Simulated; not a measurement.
# SeNGe7H4, a composed functional: a self-consistent calculation at fixed positions

Program: an electronic-structure code (development build), plane waves with its own PAW datasets. The cell is a known structure type with other elements put in, then strained and with its atoms displaced. It was generated, and needn't be a real material.

## Input

Lengths are in Å, energies in eV and positions fractional. Keys for the starting density, mixing and convergence are left out.

```yaml
crystal:
  lattice:
    - [5.56727, 5.179628, -0.064494]
    - [5.24501, -4.822543, 0.008801]
    - [0.122663, 0.03807, -4.929159]
  atoms:
    - { symbol: Se, position: [0.100679, 0.116325, 0.575774] }
    - { symbol: "N", position: [0.425146, 0.425191, 0.78771] }
    - { symbol: Ge, position: [0.673258, 0.674758, 0.07751] }
    - { symbol: Ge, position: [0.575828, 0.877305, 0.162344] }
    - { symbol: Ge, position: [0.881125, 0.597124, 0.144144] }
    - { symbol: H, position: [0.435984, 0.925729, 0.073046] }
    - { symbol: H, position: [0.907303, 0.442933, 0.052724] }
    - { symbol: Ge, position: [0.738535, 0.005337, 0.301576] }
    - { symbol: Ge, position: [0.019526, 0.711544, 0.294592] }
    - { symbol: H, position: [0.658349, 0.160198, 0.343502] }
    - { symbol: H, position: [0.167911, 0.652924, 0.343891] }
    - { symbol: Ge, position: [0.927142, 0.920773, 0.391288] }
    - { symbol: Ge, position: [0.528112, 0.555509, 0.907295] }
kpoints:
  mp_grid: { grid: [3, 3, 4], shift: [0.5, 0.0, 0.0] }
magnetization:
  spin_polarized: false
scf:
  occupations: { method: fermi_dirac }
  lower_state_search: "off"
hamiltonian:
  pseudopotentials: { kind: paw }
  xc: { exchange: r2scan, correlation: pbesol }
basis:
  ecutwfc: 500
```

## Result

- Free energy: -36023.2990 eV per cell, -2771.0230 eV per atom (its zero depends on the PAW datasets)
- Energy extrapolated to zero smearing: -36023.1905 eV per cell
- Valence electrons: 123
- k-points at the start of the run: 19
- Spin: not polarised

Electrons near each atom are the smooth valence density's integral over a sphere (radii in Å: Se 1.40, N 1.02, Ge 1.40, H 0.66). The spheres may overlap, only waves up to 11 Å⁻¹ are summed, and the values aren't ionic charges.

| Atom | Electrons |
|---|---|
| Se 1 | 14.98 |
| N 2 | 5.32 |
| Ge 3 | 18.46 |
| Ge 4 | 16.85 |
| Ge 5 | 17.78 |
| H 6 | 1.01 |
| H 7 | 1.01 |
| Ge 8 | 17.21 |
| Ge 9 | 17.75 |
| H 10 | 0.95 |
| H 11 | 0.99 |
| Ge 12 | 17.51 |
| Ge 13 | 16.10 |

Long-wave Fourier components of the smooth valence density, as its integral over the cell times exp(-iG·r), in electrons:

| h k l | d, Å | Re | Im |
|---|---|---|---|
| 1 0 0 | 7.578 | 10.5 | 34.8 |
| 0 1 0 | 7.103 | 8.55 | 38.3 |
| 1 1 0 | 5.395 | -10.1 | 3.34 |
| 1 -1 0 | 4.993 | 38.7 | 3.31 |
| 0 0 1 | 4.928 | 7.24 | -40.5 |
| 1 0 1 | 4.191 | -2.68 | 0.63 |
| 1 0 -1 | 4.074 | -66.4 | 34.0 |
| 0 1 1 | 4.067 | -0.79 | 3.70 |
| 0 1 -1 | 4.031 | -68.1 | 36.8 |
| 2 0 0 | 3.789 | 23.6 | -14.9 |
| 1 1 1 | 3.693 | 6.92 | 7.67 |
| 1 1 -1 | 3.587 | -40.9 | -44.5 |
| 0 2 0 | 3.552 | 16.7 | -20.5 |
| 1 -1 1 | 3.532 | -2.86 | 13.4 |

This state isn't known to be the ground state.
